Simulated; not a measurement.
# Cr2O8Be2, a composed functional: a self-consistent calculation at fixed positions

Program: an electronic-structure code (development build), plane waves with its own PAW datasets. The cell is a known structure type with other elements put in, then strained and with its atoms displaced. It was generated, and needn't be a real material.

## Input

Lengths are in Å, energies in eV and positions fractional. Keys for the starting density, mixing and convergence are left out.

```yaml
crystal:
  lattice:
    - [2.58728, 3.740679, 0.01194]
    - [2.587298, -3.740691, -0.010876]
    - [-0.001142, -0.016614, -5.797897]
  atoms:
    - { symbol: Cr, position: [0.026664, 0.013215, 0.988725] }
    - { symbol: Cr, position: [0.02194, 0.0244, 0.49289] }
    - { symbol: O, position: [0.241582, 0.748885, 0.961635] }
    - { symbol: O, position: [0.771429, 0.236331, 0.476477] }
    - { symbol: O, position: [0.764346, 0.256946, 0.01645] }
    - { symbol: O, position: [0.238586, 0.746377, 0.523681] }
    - { symbol: O, position: [0.727041, 0.755883, 0.754835] }
    - { symbol: O, position: [0.281919, 0.249287, 0.243567] }
    - { symbol: O, position: [0.779454, 0.704283, 0.277591] }
    - { symbol: O, position: [0.203783, 0.232744, 0.731696] }
    - { symbol: Be, position: [0.31649, 0.620136, 0.731171] }
    - { symbol: Be, position: [0.621569, 0.395152, 0.251646] }
kpoints:
  mp_grid: { grid: [4, 4, 3], shift: [0.0, 0.0, 0.5] }
magnetization:
  spin_polarized: false
scf:
  occupations: { method: methfessel_paxton, width: 0.0691 }
  lower_state_search: "off"
hamiltonian:
  pseudopotentials: { kind: paw }
  xc: { exchange: slater, correlation: pbe }
basis:
  ecutwfc: 420
```

## Result

- Free energy: -11141.4395 eV per cell, -928.4533 eV per atom (its zero depends on the PAW datasets)
- Energy extrapolated to zero smearing: -11141.4396 eV per cell
- Valence electrons: 80
- k-points at the start of the run: 26
- Spin: not polarised

Electrons near each atom are the smooth valence density's integral over a sphere (radii in Å: Cr 1.40, O 0.95, Be 1.31). The spheres may overlap, only waves up to 11 Å⁻¹ are summed, and the values aren't ionic charges.

| Atom | Electrons |
|---|---|
| Cr 1 | 14.62 |
| Cr 2 | 15.35 |
| O 3 | 5.56 |
| O 4 | 5.53 |
| O 5 | 5.44 |
| O 6 | 5.63 |
| O 7 | 5.49 |
| O 8 | 5.70 |
| O 9 | 5.69 |
| O 10 | 5.77 |
| Be 11 | 5.26 |
| Be 12 | 6.02 |

Long-wave Fourier components of the smooth valence density, as its integral over the cell times exp(-iG·r), in electrons:

| h k l | d, Å | Re | Im |
|---|---|---|---|
| 0 0 1 | 5.798 | -1.47 | 1.06 |
| 0 1 0 | 4.256 | 19.6 | -2.53 |
| 1 0 0 | 4.256 | 22.9 | -3.39 |
| 1 -1 0 | 3.741 | 19.6 | -1.39 |
| 1 0 -1 | 3.437 | -4.63 | -1.60 |
| 0 1 1 | 3.436 | -4.44 | 2.47 |
| 0 1 -1 | 3.426 | 4.02 | -2.15 |
| 1 0 1 | 3.425 | 3.24 | 0.87 |
| 1 -1 -1 | 3.152 | 4.38 | -1.22 |
| 1 -1 1 | 3.135 | -6.23 | -1.79 |
| 0 0 2 | 2.899 | 16.0 | 3.45 |
| 1 1 0 | 2.587 | 16.8 | -6.07 |
| 1 0 -2 | 2.400 | 18.4 | -3.94 |
| 0 1 2 | 2.399 | 13.6 | -0.31 |

This state isn't known to be the ground state.
